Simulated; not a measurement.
# YbOs2Si2, a composed functional: a self-consistent calculation at fixed positions

Program: an electronic-structure code (development build), plane waves with its own PAW datasets. The cell is a slab in vacuum. It was generated, and needn't be a real material.

## Input

Lengths are in Å, energies in eV and positions fractional. Keys for the starting density, mixing and convergence are left out.

```yaml
crystal:
  lattice:
    - [4.05349, 0.0, 0.0]
    - [-2.038443, 7.762291, 0.0]
    - [0.0, 0.0, 11.172964]
  atoms:
    - { symbol: Yb, position: [0.928046, 0.79305, 0.118746], spin: 1.0 }
    - { symbol: Os, position: [0.084409, 0.189715, 0.170456], spin: 2.0 }
    - { symbol: Os, position: [0.688085, 0.407147, 0.039906], spin: 2.0 }
    - { symbol: Si, position: [0.550758, 0.089185, 0.079123] }
    - { symbol: Si, position: [0.224811, 0.484249, 0.140423] }
kpoints:
  mp_grid: { grid: [5, 3, 1], shift: [0.0, 0.0, 0.0] }
magnetization:
  spin_polarized: true
scf:
  occupations: { method: fermi_dirac }
hamiltonian:
  pseudopotentials: { kind: paw }
  xc: { exchange: r2scan, correlation: pbe }
basis:
  ecutwfc: 500
```

## Result

- Free energy: -37866.7839 eV per cell, -7573.3568 eV per atom (its zero depends on the PAW datasets)
- Energy extrapolated to zero smearing: -37866.6890 eV per cell
- Valence electrons: 64
- k-points at the start of the run: 8
- Spin: collinear
- Total spin moment of the cell: about 3.1 μB

Electrons near each atom are the smooth valence density's integral over a sphere (radii in Å: Yb 1.40, Os 1.40, Si 1.40). The spheres may overlap, only waves up to 11 Å⁻¹ are summed, and the values aren't ionic charges. The spin moments are the program's own, from other spheres that don't overlap.

| Atom | Electrons | Spin moment, μB |
|---|---|---|
| Yb 1 | 21.91 | 0.20 |
| Os 2 | 14.82 | 0.84 |
| Os 3 | 14.72 | 0.98 |
| Si 4 | 3.57 | -0.02 |
| Si 5 | 3.74 | -0.01 |

Long-wave Fourier components of the smooth valence density, as its integral over the cell times exp(-iG·r), in electrons:

| h k l | d, Å | Re | Im |
|---|---|---|---|
| 0 0 1 | 11.173 | 44.7 | -37.5 |
| 0 1 0 | 7.762 | -1.37 | -2.42 |
| 0 1 1 | 6.375 | -4.54 | -4.47 |
| 0 1 -1 | 6.375 | -3.93 | 4.29 |
| 0 0 2 | 5.587 | 7.19 | -43.9 |
| 0 1 2 | 4.534 | -4.69 | -2.38 |
| 0 1 -2 | 4.534 | -14.3 | 4.63 |
| 1 -1 0 | 3.923 | 17.0 | -16.6 |
| 1 0 0 | 3.921 | 20.7 | 11.5 |
| 0 2 0 | 3.881 | -16.7 | 10.7 |
| 0 0 3 | 3.724 | -15.9 | -24.1 |
| 1 -1 1 | 3.702 | 4.43 | -30.6 |
| 1 -1 -1 | 3.702 | 14.4 | -2.12 |
| 1 0 1 | 3.699 | 13.4 | -5.43 |

This state isn't known to be the ground state.
